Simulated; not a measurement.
# CrN3O6Rb, a composed functional: a self-consistent calculation at fixed positions

Program: an electronic-structure code (development build), plane waves with its own PAW datasets. The cell is a known structure type with other elements put in, at an estimated volume. It was generated, and needn't be a real material.

## Input

Lengths are in Å, energies in eV and positions fractional. Keys for the starting density, mixing and convergence are left out.

```yaml
crystal:
  lattice:
    - [3.72164172, 2.14868826, 3.00355845]
    - [-3.72164172, 2.14868826, 3.00355845]
    - [0.0, -4.29738657, 3.00355845]
  atoms:
    - { symbol: Cr, position: [0.0123, 0.0122, 0.0123] }
    - { symbol: "N", position: [0.0294, 0.0757, 0.4633] }
    - { symbol: "N", position: [0.4633, 0.0294, 0.0757] }
    - { symbol: "N", position: [0.0757, 0.4633, 0.0294] }
    - { symbol: O, position: [0.8367, 0.0636, 0.5892] }
    - { symbol: O, position: [0.5892, 0.8367, 0.0636] }
    - { symbol: O, position: [0.0636, 0.5892, 0.8367] }
    - { symbol: O, position: [0.2325, 0.0682, 0.577] }
    - { symbol: O, position: [0.577, 0.2325, 0.0682] }
    - { symbol: O, position: [0.0682, 0.577, 0.2325] }
    - { symbol: Rb, position: [0.5476, 0.5475, 0.5476] }
kpoints:
  mp_grid: { grid: [4, 4, 4], shift: [0.0, 0.0, 0.0] }
magnetization:
  spin_polarized: false
scf:
  occupations: { method: fermi_dirac, width: 0.0782 }
  lower_state_search: "off"
hamiltonian:
  pseudopotentials: { kind: paw }
  xc: { exchange: rpbe, correlation: none }
basis:
  ecutwfc: 420
```

## Result

- Free energy: -11074.2123 eV per cell, -1006.7466 eV per atom (its zero depends on the PAW datasets)
- Energy extrapolated to zero smearing: -11074.1095 eV per cell
- Valence electrons: 74
- k-points at the start of the run: 36
- Spin: not polarised

Electrons near each atom are the smooth valence density's integral over a sphere (radii in Å: Cr 1.40, N 1.02, O 0.95, Rb 1.40). The spheres may overlap, only waves up to 11 Å⁻¹ are summed, and the values aren't ionic charges.

| Atom | Electrons |
|---|---|
| Cr 1 | 12.76 |
| N 2 | 6.32 |
| N 3 | 6.32 |
| N 4 | 6.32 |
| O 5 | 6.06 |
| O 6 | 6.06 |
| O 7 | 6.06 |
| O 8 | 6.04 |
| O 9 | 6.04 |
| O 10 | 6.04 |
| Rb 11 | 7.46 |

Long-wave Fourier components of the smooth valence density, as its integral over the cell times exp(-iG·r), in electrons:

| h k l | d, Å | Re | Im |
|---|---|---|---|
| 0 0 1 | 5.243 | 13.2 | -2.41 |
| 0 1 0 | 5.243 | 13.2 | -2.41 |
| 1 0 0 | 5.243 | 13.2 | -2.41 |
| 0 1 -1 | 3.722 | 4.09 | 2.33 |
| 1 0 -1 | 3.722 | 4.09 | -2.32 |
| 1 -1 0 | 3.722 | 4.09 | 2.31 |
| 0 1 1 | 3.693 | 4.46 | 2.23 |
| 1 0 1 | 3.693 | 4.46 | 2.22 |
| 1 1 0 | 3.693 | 4.46 | 2.23 |
| 1 -1 -1 | 3.035 | -9.63 | -4.46 |
| 1 -1 1 | 3.035 | -9.63 | 4.45 |
| 1 1 -1 | 3.035 | -9.63 | 4.46 |
| 1 1 1 | 3.004 | -5.60 | 12.8 |
| 0 0 2 | 2.621 | 21.3 | -15.2 |

This state isn't known to be the ground state.
